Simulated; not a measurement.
# SiF6N2, PBE: a self-consistent calculation at fixed positions

Program: an electronic-structure code (development build), plane waves with its own PAW datasets. The cell is strained, with displaced atoms. It was generated, and needn't be a real material.

## Input

Lengths are in Å, energies in eV and positions fractional. Keys for the starting density, mixing and convergence are left out.

```yaml
crystal:
  lattice:
    - [5.790696, -0.034641, 0.058252]
    - [-2.925348, 4.912601, -0.00953]
    - [0.04824, 0.018739, 4.778452]
  atoms:
    - { symbol: Si, position: [0.001875, 0.999278, 0.999039] }
    - { symbol: F, position: [0.141753, 0.873532, 0.204722] }
    - { symbol: F, position: [0.141363, 0.280158, 0.196491] }
    - { symbol: F, position: [0.720628, 0.863707, 0.196354] }
    - { symbol: F, position: [0.850011, 0.119051, 0.77451] }
    - { symbol: F, position: [0.282375, 0.166979, 0.799913] }
    - { symbol: F, position: [0.838353, 0.725387, 0.814288] }
    - { symbol: "N", position: [0.32962, 0.671109, 0.234318] }
    - { symbol: "N", position: [0.64465, 0.31357, 0.745991] }
kpoints:
  mp_grid: { grid: [4, 4, 4], shift: [0.0, 0.0, 0.0] }
magnetization:
  spin_polarized: false
scf:
  occupations: { method: fermi_dirac }
  lower_state_search: "off"
hamiltonian:
  pseudopotentials: { kind: paw }
  xc: pbe
basis:
  ecutwfc: 420
```

## Result

- Free energy: -6240.9479 eV per cell, -693.4387 eV per atom (its zero depends on the PAW datasets)
- Energy extrapolated to zero smearing: -6240.8213 eV per cell
- Valence electrons: 56
- k-points at the start of the run: 36
- Spin: not polarised

Electrons near each atom are the smooth valence density's integral over a sphere (radii in Å: Si 1.40, F 0.96, N 1.02). The spheres may overlap, only waves up to 11 Å⁻¹ are summed, and the values aren't ionic charges.

| Atom | Electrons |
|---|---|
| Si 1 | 8.38 |
| F 2 | 6.74 |
| F 3 | 6.73 |
| F 4 | 6.74 |
| F 5 | 6.69 |
| F 6 | 6.74 |
| F 7 | 6.78 |
| N 8 | 3.97 |
| N 9 | 3.98 |

Long-wave Fourier components of the smooth valence density, as its integral over the cell times exp(-iG·r), in electrons:

| h k l | d, Å | Re | Im |
|---|---|---|---|
| 1 -1 0 | 5.010 | 14.2 | 1.36 |
| 1 0 0 | 4.957 | 10.4 | 0.40 |
| 0 1 0 | 4.895 | 12.9 | -0.57 |
| 0 0 1 | 4.778 | 13.7 | 0.13 |
| 1 -1 1 | 3.481 | 16.3 | 1.25 |
| 1 0 1 | 3.477 | -8.18 | -1.61 |
| 1 -1 -1 | 3.435 | -3.77 | -1.47 |
| 0 1 1 | 3.433 | 16.2 | 1.16 |
| 0 1 -1 | 3.405 | -7.70 | 1.28 |
| 1 0 -1 | 3.404 | 16.7 | 1.01 |
| 2 -1 0 | 2.895 | -0.86 | 1.23 |
| 1 -2 0 | 2.858 | 0.15 | 1.09 |
| 1 1 0 | 2.828 | -2.04 | 1.86 |
| 2 -2 0 | 2.505 | -12.1 | -0.36 |

This state isn't known to be the ground state.
